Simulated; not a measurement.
# ScAu, PBE: a self-consistent calculation at fixed positions

Program: an electronic-structure code (development build), plane waves with its own PAW datasets. The cell is strained, with displaced atoms. It was generated, and needn't be a real material.

## Input

Lengths are in Å, energies in eV and positions fractional. Keys for the starting density, mixing and convergence are left out.

```yaml
crystal:
  lattice:
    - [3.397821, -0.017591, 0.00101]
    - [-0.017591, 3.335584, -0.004442]
    - [0.00101, -0.004442, 3.322861]
  atoms:
    - { symbol: Sc, position: [0.550691, 0.44105, 0.446892] }
    - { symbol: Au, position: [0.955243, 0.98783, 0.003886] }
kpoints:
  mp_grid: { grid: [5, 5, 5], shift: [0.0, 0.0, 0.0] }
magnetization:
  spin_polarized: false
scf:
  occupations: { method: fermi_dirac }
  lower_state_search: "off"
hamiltonian:
  pseudopotentials: { kind: paw }
  xc: pbe
basis:
  ecutwfc: 420
```

## Result

- Free energy: -15286.4467 eV per cell, -7643.2233 eV per atom (its zero depends on the PAW datasets)
- Energy extrapolated to zero smearing: -15286.4280 eV per cell
- Valence electrons: 30
- k-points at the start of the run: 63
- Spin: not polarised

Electrons near each atom are the smooth valence density's integral over a sphere (radii in Å: Sc 1.40, Au 1.40). The spheres may overlap, only waves up to 11 Å⁻¹ are summed, and the values aren't ionic charges.

| Atom | Electrons |
|---|---|
| Sc 1 | 9.69 |
| Au 2 | 18.02 |

Long-wave Fourier components of the smooth valence density, as its integral over the cell times exp(-iG·r), in electrons:

| h k l | d, Å | Re | Im |
|---|---|---|---|
| 1 0 0 | 3.398 | 5.83 | 5.83 |
| 0 1 0 | 3.335 | 6.36 | -1.54 |
| 0 0 1 | 3.323 | 6.28 | -2.59 |
| 1 -1 0 | 2.393 | 12.8 | -1.34 |
| 1 0 1 | 2.376 | 13.8 | 2.38 |
| 1 0 -1 | 2.375 | 12.6 | -0.30 |
| 1 1 0 | 2.368 | 13.4 | 3.42 |
| 0 1 -1 | 2.357 | 13.9 | 1.09 |
| 0 1 1 | 2.351 | 12.7 | 3.66 |
| 1 -1 1 | 1.944 | 2.78 | 2.56 |
| 1 -1 -1 | 1.940 | 4.33 | 4.87 |
| 1 1 -1 | 1.930 | 2.28 | 3.52 |
| 1 1 1 | 1.927 | 2.52 | 0.66 |
| 2 0 0 | 1.699 | 6.79 | 0.90 |

This state isn't known to be the ground state.
